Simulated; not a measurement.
# Se2Lu2F2, r2SCAN: a self-consistent calculation at fixed positions

Program: an electronic-structure code (development build), plane waves with its own PAW datasets. The cell is a known structure type with other elements put in, then strained and with its atoms displaced. It was generated, and needn't be a real material.

## Input

Lengths are in Å, energies in eV and positions fractional. Keys for the starting density, mixing and convergence are left out.

```yaml
crystal:
  lattice:
    - [4.098575, 0.021425, 0.006632]
    - [-2.030733, 3.548909, -0.013487]
    - [-2.029403, 1.15157, 8.490904]
  atoms:
    - { symbol: Se, position: [0.360689, 0.575714, 0.172156] }
    - { symbol: Se, position: [0.645633, 0.373773, 0.850352] }
    - { symbol: Lu, position: [0.461105, 0.497634, 0.499012] }
    - { symbol: F, position: [0.176362, 0.839649, 0.496854] }
    - { symbol: F, position: [0.854498, 0.160263, 0.508184] }
    - { symbol: Lu, position: [0.048514, 0.033388, 0.004769] }
kpoints:
  mp_grid: { grid: [5, 5, 2], shift: [0.0, 0.0, 0.0] }
magnetization:
  spin_polarized: false
scf:
  occupations: { method: fermi_dirac }
  lower_state_search: "off"
hamiltonian:
  pseudopotentials: { kind: paw }
  xc: r2scan
basis:
  ecutwfc: 500
```

## Result

- Free energy: -42075.2581 eV per cell, -7012.5430 eV per atom (its zero depends on the PAW datasets)
- Energy extrapolated to zero smearing: -42075.2581 eV per cell
- Valence electrons: 96
- k-points at the start of the run: 26
- Spin: not polarised

Electrons near each atom are the smooth valence density's integral over a sphere (radii in Å: Se 1.40, Lu 1.40, F 0.96). The spheres may overlap, only waves up to 11 Å⁻¹ are summed, and the values aren't ionic charges.

| Atom | Electrons |
|---|---|
| Se 1 | 15.30 |
| Se 2 | 15.29 |
| Lu 3 | 22.71 |
| F 4 | 6.77 |
| F 5 | 6.77 |
| Lu 6 | 22.95 |

Long-wave Fourier components of the smooth valence density, as its integral over the cell times exp(-iG·r), in electrons:

| h k l | d, Å | Re | Im |
|---|---|---|---|
| 0 0 1 | 8.498 | 2.53 | -1.78 |
| 0 0 2 | 4.249 | 41.2 | 0.28 |
| 1 0 0 | 3.534 | -9.07 | -10.5 |
| 0 1 0 | 3.528 | -13.2 | -7.27 |
| 1 -1 -1 | 3.500 | -13.8 | -3.62 |
| 1 0 -1 | 3.436 | 37.5 | 0.22 |
| 0 1 1 | 3.423 | 32.0 | -3.73 |
| 1 -1 0 | 3.412 | 32.0 | 2.76 |
| 0 1 -1 | 3.115 | 8.06 | -7.90 |
| 1 0 1 | 3.113 | 4.99 | 1.30 |
| 1 -1 -2 | 3.084 | 8.42 | 4.26 |
| 1 0 -2 | 2.923 | 26.0 | -5.76 |
| 1 -1 1 | 2.913 | 22.8 | -11.2 |
| 0 1 2 | 2.911 | 23.6 | -4.80 |

This state isn't known to be the ground state.
